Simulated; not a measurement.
# SbO2Cu2, a composed functional: a self-consistent calculation at fixed positions

Program: an electronic-structure code (development build), plane waves with its own PAW datasets. The cell is a known structure type with other elements put in, then strained and with its atoms displaced. It was generated, and needn't be a real material.

## Input

Lengths are in Å, energies in eV and positions fractional. Keys for the starting density, mixing and convergence are left out.

```yaml
crystal:
  lattice:
    - [0.014173, 3.337759, -0.013863]
    - [3.350896, 0.014173, -0.051634]
    - [1.770675, 1.69963, -5.875705]
  atoms:
    - { symbol: Sb, position: [0.986334, 0.030837, 0.996074] }
    - { symbol: O, position: [0.282004, 0.678917, 0.520776] }
    - { symbol: O, position: [0.807611, 0.314409, 0.496864] }
    - { symbol: Cu, position: [0.263252, 0.318753, 0.319703], spin: 1.0 }
    - { symbol: Cu, position: [0.6138, 0.633928, 0.713764], spin: 1.0 }
kpoints:
  mp_grid: { grid: [3, 3, 2], shift: [0, 0, 0] }
magnetization:
  spin_polarized: true
scf:
  occupations: { method: fermi_dirac, width: 0.0131 }
hamiltonian:
  pseudopotentials: { kind: paw }
  xc:
    exchange: pbe
    correlation: pbe
    exx: [{ coeff: 0.237, omega: 1.049 }, { coeff: 0.042 }]
basis:
  ecutwfc: 420
```

## Result

The hybrid ran on the mesh above. Its free energy and density were then corrected to a 6×6×3 mesh, by adding the change that a PBE run showed between the two meshes.

- Free energy: -20863.2321 eV per cell, -4172.6464 eV per atom (its zero depends on the PAW datasets)
- Valence electrons: 65
- k-points at the start of the run: 10
- Spin: collinear
- Total spin moment of the cell: about 0.9 μB

Electrons near each atom are the smooth valence density's integral over a sphere (radii in Å: Sb 1.40, O 0.95, Cu 1.40). The spheres may overlap, only waves up to 11 Å⁻¹ are summed, and the values aren't ionic charges. The spin moments are the program's own, from other spheres that don't overlap.

| Atom | Electrons | Spin moment, μB |
|---|---|---|
| Sb 1 | 12.93 | 0.01 |
| O 2 | 5.58 | 0.32 |
| O 3 | 5.71 | 0.34 |
| Cu 4 | 19.45 | 0.15 |
| Cu 5 | 18.97 | 0.08 |

Long-wave Fourier components of the smooth valence density, as its integral over the cell times exp(-iG·r), in electrons:

| h k l | d, Å | Re | Im |
|---|---|---|---|
| 0 0 1 | 5.841 | -9.79 | 2.15 |
| 0 1 1 | 3.246 | -5.96 | -2.54 |
| 1 0 1 | 3.216 | -10.8 | -4.80 |
| 1 0 0 | 3.202 | -2.58 | -4.50 |
| 0 1 0 | 3.194 | -10.9 | -4.26 |
| 0 0 2 | 2.920 | -4.91 | 4.21 |
| 0 1 2 | 2.578 | 31.0 | -2.53 |
| 1 0 2 | 2.544 | 30.8 | 5.43 |
| 1 0 -1 | 2.524 | 29.6 | 13.2 |
| 0 1 -1 | 2.502 | 35.8 | 5.13 |
| 1 1 1 | 2.374 | 23.6 | 12.1 |
| 1 -1 0 | 2.354 | 24.8 | 9.96 |
| 1 1 2 | 2.221 | 9.18 | -3.78 |
| 1 -1 -1 | 2.196 | 2.68 | -3.49 |

This state isn't known to be the ground state.
